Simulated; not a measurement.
# Fe6P6Sc, r2SCAN: a self-consistent calculation at fixed positions

Program: an electronic-structure code (development build), plane waves with its own PAW datasets. The cell is a known structure type with other elements put in, then strained and with its atoms displaced. It was generated, and needn't be a real material.

## Input

Lengths are in Å, energies in eV and positions fractional. Keys for the starting density, mixing and convergence are left out.

```yaml
crystal:
  lattice:
    - [0.096005, 0.065627, 5.225936]
    - [4.249369, -4.351683, 2.637341]
    - [4.018042, 4.219221, -2.475749]
  atoms:
    - { symbol: Fe, position: [0.50966, 0.725553, 0.769587] }
    - { symbol: Fe, position: [0.558241, 0.238165, 0.271544] }
    - { symbol: P, position: [0.289284, 0.190096, 0.827015] }
    - { symbol: P, position: [0.688069, 0.845947, 0.127028] }
    - { symbol: P, position: [0.021446, 0.341904, 0.380384] }
    - { symbol: P, position: [0.969753, 0.678656, 0.676333] }
    - { symbol: Sc, position: [0.003775, 0.995988, 0.997317] }
    - { symbol: P, position: [0.315688, 0.652227, 0.343471] }
    - { symbol: P, position: [0.64269, 0.356181, 0.661625] }
    - { symbol: Fe, position: [0.511778, 0.001699, 0.537587] }
    - { symbol: Fe, position: [0.049445, 0.005757, 0.563036] }
    - { symbol: Fe, position: [0.514134, 0.470696, 0.977829] }
    - { symbol: Fe, position: [0.976525, 0.538136, 0.937289] }
kpoints:
  mp_grid: { grid: [4, 3, 3], shift: [0.0, 0.0, 0.0] }
magnetization:
  spin_polarized: false
scf:
  occupations: { method: fermi_dirac }
  lower_state_search: "off"
hamiltonian:
  pseudopotentials: { kind: paw }
  xc: r2scan
basis:
  ecutwfc: 500
```

## Result

- Free energy: -33606.7575 eV per cell, -2585.1352 eV per atom (its zero depends on the PAW datasets)
- Energy extrapolated to zero smearing: -33606.4621 eV per cell
- Valence electrons: 137
- k-points at the start of the run: 19
- Spin: not polarised

Electrons near each atom are the smooth valence density's integral over a sphere (radii in Å: Fe 1.40, P 1.39, Sc 1.40). The spheres may overlap, only waves up to 11 Å⁻¹ are summed, and the values aren't ionic charges.

| Atom | Electrons |
|---|---|
| Fe 1 | 16.39 |
| Fe 2 | 15.76 |
| P 3 | 4.79 |
| P 4 | 4.61 |
| P 5 | 4.28 |
| P 6 | 4.89 |
| Sc 7 | 9.47 |
| P 8 | 4.38 |
| P 9 | 4.80 |
| Fe 10 | 15.75 |
| Fe 11 | 15.98 |
| Fe 12 | 15.90 |
| Fe 13 | 16.42 |

Long-wave Fourier components of the smooth valence density, as its integral over the cell times exp(-iG·r), in electrons:

| h k l | d, Å | Re | Im |
|---|---|---|---|
| 0 1 0 | 6.066 | 4.01 | 0.21 |
| 0 0 1 | 5.873 | 5.16 | 18.4 |
| 1 0 0 | 4.521 | -17.8 | 5.27 |
| 1 1 0 | 4.492 | 8.74 | -0.37 |
| 1 1 -1 | 4.416 | -19.1 | 7.49 |
| 1 0 -1 | 4.339 | 1.44 | 1.54 |
| 0 1 -1 | 4.316 | -14.6 | 7.57 |
| 0 1 1 | 4.130 | -60.1 | 3.81 |
| 1 -1 0 | 3.121 | 3.88 | -9.41 |
| 1 0 1 | 3.120 | 8.44 | 9.01 |
| 1 2 -1 | 3.104 | 6.67 | -7.66 |
| 1 2 0 | 3.093 | 22.1 | -9.61 |
| 1 1 1 | 3.074 | 27.1 | -1.67 |
| 0 2 0 | 3.033 | 23.1 | -6.46 |

This state isn't known to be the ground state.
